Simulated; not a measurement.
# Si4N4, PBE: a self-consistent calculation at fixed positions

Program: an electronic-structure code (development build), plane waves with its own PAW datasets. The cell is a known structure type with other elements put in, then strained and with its atoms displaced. It was generated, and needn't be a real material.

## Input

Lengths are in Å, energies in eV and positions fractional. Keys for the starting density, mixing and convergence are left out.

```yaml
crystal:
  lattice:
    - [6.70599, -0.150563, -0.076893]
    - [-0.071746, 3.126209, 0.03604]
    - [-0.055138, 0.054235, 4.583452]
  atoms:
    - { symbol: Si, position: [0.048397, 0.247002, 0.611931] }
    - { symbol: Si, position: [0.457029, 0.710234, 0.115833] }
    - { symbol: Si, position: [0.51973, 0.228625, 0.867022] }
    - { symbol: Si, position: [0.966021, 0.738493, 0.390696] }
    - { symbol: "N", position: [0.173978, 0.246572, 0.121421] }
    - { symbol: "N", position: [0.319473, 0.737178, 0.610442] }
    - { symbol: "N", position: [0.688315, 0.281712, 0.395362] }
    - { symbol: "N", position: [0.797338, 0.769522, 0.903579] }
kpoints:
  mp_grid: { grid: [3, 6, 4], shift: [0.0, 0.5, 0.5] }
magnetization:
  spin_polarized: false
scf:
  occupations: { method: fermi_dirac }
  lower_state_search: "off"
hamiltonian:
  pseudopotentials: { kind: paw }
  xc: pbe
basis:
  ecutwfc: 420
```

## Result

- Free energy: -4061.6846 eV per cell, -507.7106 eV per atom (its zero depends on the PAW datasets)
- Energy extrapolated to zero smearing: -4061.5904 eV per cell
- Valence electrons: 36
- k-points at the start of the run: 36
- Spin: not polarised

Electrons near each atom are the smooth valence density's integral over a sphere (radii in Å: Si 1.40, N 1.02). The spheres may overlap, only waves up to 11 Å⁻¹ are summed, and the values aren't ionic charges.

| Atom | Electrons |
|---|---|
| Si 1 | 3.90 |
| Si 2 | 3.78 |
| Si 3 | 3.82 |
| Si 4 | 3.92 |
| N 5 | 4.46 |
| N 6 | 4.50 |
| N 7 | 4.41 |
| N 8 | 4.38 |

Long-wave Fourier components of the smooth valence density, as its integral over the cell times exp(-iG·r), in electrons:

| h k l | d, Å | Re | Im |
|---|---|---|---|
| 1 0 0 | 6.699 | -0.28 | -0.29 |
| 0 0 1 | 4.582 | -0.34 | -0.20 |
| 1 0 -1 | 3.822 | -0.55 | 1.22 |
| 1 0 1 | 3.743 | -0.36 | -0.57 |
| 2 0 0 | 3.350 | -4.97 | -0.53 |
| 0 1 0 | 3.123 | -0.66 | 0.00 |
| 1 -1 0 | 2.881 | 0.67 | 0.66 |
| 1 1 0 | 2.783 | 0.35 | -0.63 |
| 2 0 -1 | 2.734 | 4.59 | -0.19 |
| 2 0 1 | 2.675 | -4.86 | -0.30 |
| 0 1 1 | 2.608 | -4.97 | 0.77 |
| 0 1 -1 | 2.554 | 6.83 | -0.23 |
| 1 -1 -1 | 2.473 | 7.97 | 1.00 |
| 1 -1 1 | 2.406 | 6.53 | 0.32 |

This state isn't known to be the ground state.
